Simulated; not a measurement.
# NdBi2Rh4Sr, PBE: a self-consistent calculation at fixed positions

Program: an electronic-structure code (development build), plane waves with its own PAW datasets. The cell is a known structure type with other elements put in, at an estimated volume. It was generated, and needn't be a real material.

## Input

Lengths are in Å, energies in eV and positions fractional. Keys for the starting density, mixing and convergence are left out.

```yaml
crystal:
  lattice:
    - [4.168383, 0.0, 0.0]
    - [0.0, 4.168383, 0.0]
    - [0.0, 0.0, 9.784423]
  atoms:
    - { symbol: Nd, position: [0.0, 0.0, 0.0] }
    - { symbol: Bi, position: [0.5, 0.5, 0.7242] }
    - { symbol: Bi, position: [0.5, 0.5, 0.2758] }
    - { symbol: Rh, position: [0.5, 0.0, 0.839] }
    - { symbol: Rh, position: [0.0, 0.5, 0.839] }
    - { symbol: Rh, position: [0.5, 0.0, 0.161] }
    - { symbol: Rh, position: [0.0, 0.5, 0.161] }
    - { symbol: Sr, position: [0.0, 0.0, 0.5] }
kpoints:
  mp_grid: { grid: [4, 4, 2], shift: [0.5, 0.5, 0.0] }
magnetization:
  spin_polarized: false
scf:
  occupations: { method: fermi_dirac }
  lower_state_search: "off"
hamiltonian:
  pseudopotentials: { kind: paw }
  xc: pbe
basis:
  ecutwfc: 420
```

## Result

- Free energy: -61275.0309 eV per cell, -7659.3789 eV per atom (its zero depends on the PAW datasets)
- Energy extrapolated to zero smearing: -61274.7583 eV per cell
- Valence electrons: 122
- k-points at the start of the run: 6
- Spin: not polarised

Electrons near each atom are the smooth valence density's integral over a sphere (radii in Å: Nd 1.40, Bi 1.40, Rh 1.40, Sr 1.40). The spheres may overlap, only waves up to 11 Å⁻¹ are summed, and the values aren't ionic charges.

| Atom | Electrons |
|---|---|
| Nd 1 | 12.26 |
| Bi 2 | 13.61 |
| Bi 3 | 13.61 |
| Rh 4 | 16.80 |
| Rh 5 | 16.80 |
| Rh 6 | 16.80 |
| Rh 7 | 16.80 |
| Sr 8 | 7.98 |

Long-wave Fourier components of the smooth valence density, as its integral over the cell times exp(-iG·r), in electrons:

| h k l | d, Å | Re | Im |
|---|---|---|---|
| 0 0 1 | 9.784 | 33.8 | 0.00 |
| 0 0 2 | 4.892 | -29.4 | 0.00 |
| 0 1 0 | 4.168 | -5.47 | 0.00 |
| 1 0 0 | 4.168 | -5.47 | 0.00 |
| 0 1 1 | 3.835 | 5.97 | 0.00 |
| 0 1 -1 | 3.835 | 5.97 | 0.00 |
| 1 0 1 | 3.835 | 5.97 | 0.00 |
| 1 0 -1 | 3.835 | 5.97 | 0.00 |
| 0 0 3 | 3.261 | -35.3 | 0.00 |
| 0 1 2 | 3.173 | 27.6 | 0.00 |
| 0 1 -2 | 3.173 | 27.6 | 0.00 |
| 1 0 2 | 3.173 | 27.6 | 0.00 |
| 1 0 -2 | 3.173 | 27.6 | 0.00 |
| 1 1 0 | 2.947 | -15.9 | 0.00 |

This state isn't known to be the ground state.
